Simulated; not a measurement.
# Cd2Ag4I4S2, PBE: a self-consistent calculation at fixed positions

Program: an electronic-structure code (development build), plane waves with its own PAW datasets. The cell is a known structure type with other elements put in, then strained and with its atoms displaced. It was generated, and needn't be a real material.

## Input

Lengths are in Å, energies in eV and positions fractional. Keys for the starting density, mixing and convergence are left out.

```yaml
crystal:
  lattice:
    - [-0.007563, 7.478048, -0.02276]
    - [6.527121, -3.746032, -0.081998]
    - [0.095821, 0.021642, -6.97798]
  atoms:
    - { symbol: Cd, position: [0.014825, 0.999359, 0.076329] }
    - { symbol: Cd, position: [0.988408, 0.007038, 0.57982] }
    - { symbol: Ag, position: [0.496591, 0.67029, 0.233779] }
    - { symbol: Ag, position: [0.517353, 0.335144, 0.729614] }
    - { symbol: Ag, position: [0.821082, 0.331333, 0.230336] }
    - { symbol: Ag, position: [0.170845, 0.664988, 0.734233] }
    - { symbol: I, position: [0.430518, 0.29969, 0.321988] }
    - { symbol: I, position: [0.557074, 0.693719, 0.822476] }
    - { symbol: I, position: [0.137162, 0.69717, 0.324898] }
    - { symbol: I, position: [0.866846, 0.298937, 0.827231] }
    - { symbol: S, position: [0.778513, 0.007108, 0.329688] }
    - { symbol: S, position: [0.220171, 0.002613, 0.838917] }
kpoints:
  mp_grid: { grid: [3, 3, 3], shift: [0.0, 0.0, 0.0] }
magnetization:
  spin_polarized: false
scf:
  occupations: { method: methfessel_paxton, width: 0.0205 }
  lower_state_search: "off"
hamiltonian:
  pseudopotentials: { kind: paw }
  xc: pbe
basis:
  ecutwfc: 420
```

## Result

- Free energy: -78729.9254 eV per cell, -6560.8271 eV per atom (its zero depends on the PAW datasets)
- Energy extrapolated to zero smearing: -78729.9254 eV per cell
- Valence electrons: 196
- k-points at the start of the run: 14
- Spin: not polarised

Electrons near each atom are the smooth valence density's integral over a sphere (radii in Å: Cd 1.40, Ag 1.40, I 1.40, S 1.32). The spheres may overlap, only waves up to 11 Å⁻¹ are summed, and the values aren't ionic charges.

| Atom | Electrons |
|---|---|
| Cd 1 | 18.81 |
| Cd 2 | 18.71 |
| Ag 3 | 18.09 |
| Ag 4 | 18.07 |
| Ag 5 | 18.11 |
| Ag 6 | 18.08 |
| I 7 | 15.15 |
| I 8 | 15.14 |
| I 9 | 15.14 |
| I 10 | 15.16 |
| S 11 | 5.46 |
| S 12 | 5.48 |

Long-wave Fourier components of the smooth valence density, as its integral over the cell times exp(-iG·r), in electrons:

| h k l | d, Å | Re | Im |
|---|---|---|---|
| 0 0 1 | 6.976 | 0.66 | 0.07 |
| 0 1 0 | 6.521 | -7.28 | -1.25 |
| 1 -1 0 | 6.494 | 10.6 | 0.59 |
| 1 0 0 | 6.481 | 11.3 | 0.21 |
| 0 1 1 | 4.832 | 0.52 | -0.50 |
| 1 0 1 | 4.795 | 5.53 | 11.0 |
| 1 -1 -1 | 4.774 | -5.36 | 9.60 |
| 1 -1 1 | 4.733 | 4.83 | 8.93 |
| 1 0 -1 | 4.703 | -4.06 | 8.93 |
| 0 1 -1 | 4.699 | 0.20 | 1.01 |
| 1 -2 0 | 3.762 | 73.0 | 0.90 |
| 1 1 0 | 3.755 | 74.0 | -1.43 |
| 2 -1 0 | 3.739 | -42.6 | -0.39 |
| 0 0 2 | 3.488 | -68.2 | 5.43 |

This state isn't known to be the ground state.
